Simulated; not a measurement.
# Br5Ti2, PBE: a self-consistent calculation at fixed positions

Program: an electronic-structure code (development build), plane waves with its own PAW datasets. The cell is a crystal's, with a point defect. It was generated, and needn't be a real material.

## Input

Lengths are in Å, energies in eV and positions fractional. Keys for the starting density, mixing and convergence are left out.

```yaml
crystal:
  lattice:
    - [6.273955, -0.059704, 0.112869]
    - [-3.188683, 5.628469, -0.055031]
    - [-3.046001, 1.897611, 6.017095]
  atoms:
    - { symbol: Br, position: [0.720494, 0.922774, 0.232963] }
    - { symbol: Br, position: [0.086738, 0.57725, 0.24041] }
    - { symbol: Br, position: [0.42851, 0.273291, 0.23766] }
    - { symbol: Br, position: [0.924023, 0.441433, 0.767733] }
    - { symbol: Br, position: [0.585845, 0.723891, 0.752986] }
    - { symbol: Ti, position: [0.323386, 0.675595, 0.992106] }
    - { symbol: Ti, position: [0.666949, 0.341334, 0.999643] }
kpoints:
  mp_grid: { grid: [4, 4, 3], shift: [0.5, 0.0, 0.5] }
magnetization:
  spin_polarized: false
scf:
  occupations: { method: fermi_dirac }
  lower_state_search: "off"
hamiltonian:
  pseudopotentials: { kind: paw }
  xc: pbe
basis:
  ecutwfc: 420
```

## Result

- Free energy: -18921.6826 eV per cell, -2703.0975 eV per atom (its zero depends on the PAW datasets)
- Energy extrapolated to zero smearing: -18921.5205 eV per cell
- Valence electrons: 59
- k-points at the start of the run: 24
- Spin: not polarised

Electrons near each atom are the smooth valence density's integral over a sphere (radii in Å: Br 1.40, Ti 1.40). The spheres may overlap, only waves up to 11 Å⁻¹ are summed, and the values aren't ionic charges.

| Atom | Electrons |
|---|---|
| Br 1 | 6.14 |
| Br 2 | 6.16 |
| Br 3 | 6.14 |
| Br 4 | 6.21 |
| Br 5 | 6.14 |
| Ti 6 | 10.87 |
| Ti 7 | 10.95 |

Long-wave Fourier components of the smooth valence density, as its integral over the cell times exp(-iG·r), in electrons:

| h k l | d, Å | Re | Im |
|---|---|---|---|
| 0 0 1 | 6.070 | 22.6 | -5.20 |
| 0 1 0 | 5.349 | -16.4 | 3.56 |
| 1 0 0 | 5.247 | -10.3 | 5.10 |
| 1 -1 -1 | 5.233 | -7.89 | 0.73 |
| 1 -1 0 | 4.783 | -12.4 | 3.45 |
| 0 1 1 | 4.771 | -13.6 | -4.53 |
| 1 0 -1 | 4.599 | -4.35 | -0.74 |
| 1 0 1 | 3.543 | -10.7 | 1.03 |
| 0 1 -1 | 3.530 | -5.49 | 4.07 |
| 1 -1 -2 | 3.459 | -6.35 | -2.44 |
| 1 -2 -1 | 3.234 | 7.15 | 4.45 |
| 1 1 0 | 3.181 | 7.37 | 2.54 |
| 2 -1 -1 | 3.135 | 7.63 | -1.45 |
| 1 -1 1 | 3.083 | -9.87 | -1.25 |

This state isn't known to be the ground state.
